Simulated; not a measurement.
# F6CaPb, PBEsol: a self-consistent calculation at fixed positions

Program: an electronic-structure code (development build), plane waves with its own PAW datasets. The cell is a known structure type with other elements put in, at an estimated volume, with no exact symmetry. It was generated, and needn't be a real material.

## Input

Lengths are in Å, energies in eV and positions fractional. Keys for the starting density, mixing and convergence are left out.

```yaml
crystal:
  lattice:
    - [-0.06832507, 4.22910974, 4.16839088]
    - [4.27012816, -0.12485566, 4.22492147]
    - [4.17562543, 4.1911376, -0.03035193]
  atoms:
    - { symbol: F, position: [0.751743, 0.22722, 0.245742] }
    - { symbol: F, position: [0.256984, 0.766298, 0.235732] }
    - { symbol: F, position: [0.256863, 0.760478, 0.742985] }
    - { symbol: F, position: [0.760698, 0.242623, 0.77669] }
    - { symbol: F, position: [0.283858, 0.257398, 0.741338] }
    - { symbol: F, position: [0.751917, 0.76903, 0.251861] }
    - { symbol: Ca, position: [0.512304, 0.49386, 0.504031] }
    - { symbol: Pb, position: [0.003971, 0.028052, 0.980526] }
kpoints:
  mp_grid: { grid: [4, 4, 4], shift: [0.5, 0.0, 0.0] }
magnetization:
  spin_polarized: false
scf:
  occupations: { method: gaussian, width: 0.0199 }
  lower_state_search: "off"
hamiltonian:
  pseudopotentials: { kind: paw }
  xc: pbesol
basis:
  ecutwfc: 420
```

## Result

- Free energy: -18355.1682 eV per cell, -2294.3960 eV per atom (its zero depends on the PAW datasets)
- Energy extrapolated to zero smearing: -18355.1682 eV per cell
- Valence electrons: 66
- k-points at the start of the run: 32
- Spin: not polarised

Electrons near each atom are the smooth valence density's integral over a sphere (radii in Å: F 0.96, Ca 1.40, Pb 1.40). The spheres may overlap, only waves up to 11 Å⁻¹ are summed, and the values aren't ionic charges.

| Atom | Electrons |
|---|---|
| F 1 | 6.73 |
| F 2 | 6.66 |
| F 3 | 6.67 |
| F 4 | 6.76 |
| F 5 | 6.72 |
| F 6 | 6.68 |
| Ca 7 | 8.88 |
| Pb 8 | 12.28 |

Long-wave Fourier components of the smooth valence density, as its integral over the cell times exp(-iG·r), in electrons:

| h k l | d, Å | Re | Im |
|---|---|---|---|
| 0 1 0 | 5.009 | 5.49 | -1.99 |
| 1 0 0 | 4.921 | 1.43 | 0.42 |
| 0 0 1 | 4.864 | 3.81 | 1.29 |
| 1 1 1 | 4.818 | 4.63 | -0.29 |
| 1 0 1 | 4.269 | 29.2 | 0.33 |
| 0 1 1 | 4.255 | 29.1 | -2.97 |
| 1 1 0 | 4.211 | 28.9 | -0.61 |
| 1 -1 0 | 3.073 | 2.04 | 1.16 |
| 0 1 -1 | 3.029 | 1.93 | -0.76 |
| 1 2 1 | 3.001 | 2.28 | -1.77 |
| 1 0 -1 | 2.985 | 2.01 | 0.57 |
| 2 1 1 | 2.968 | 2.51 | 3.66 |
| 1 1 2 | 2.958 | 2.29 | -1.01 |
| 1 -1 1 | 2.614 | 1.06 | 2.58 |

This state isn't known to be the ground state.
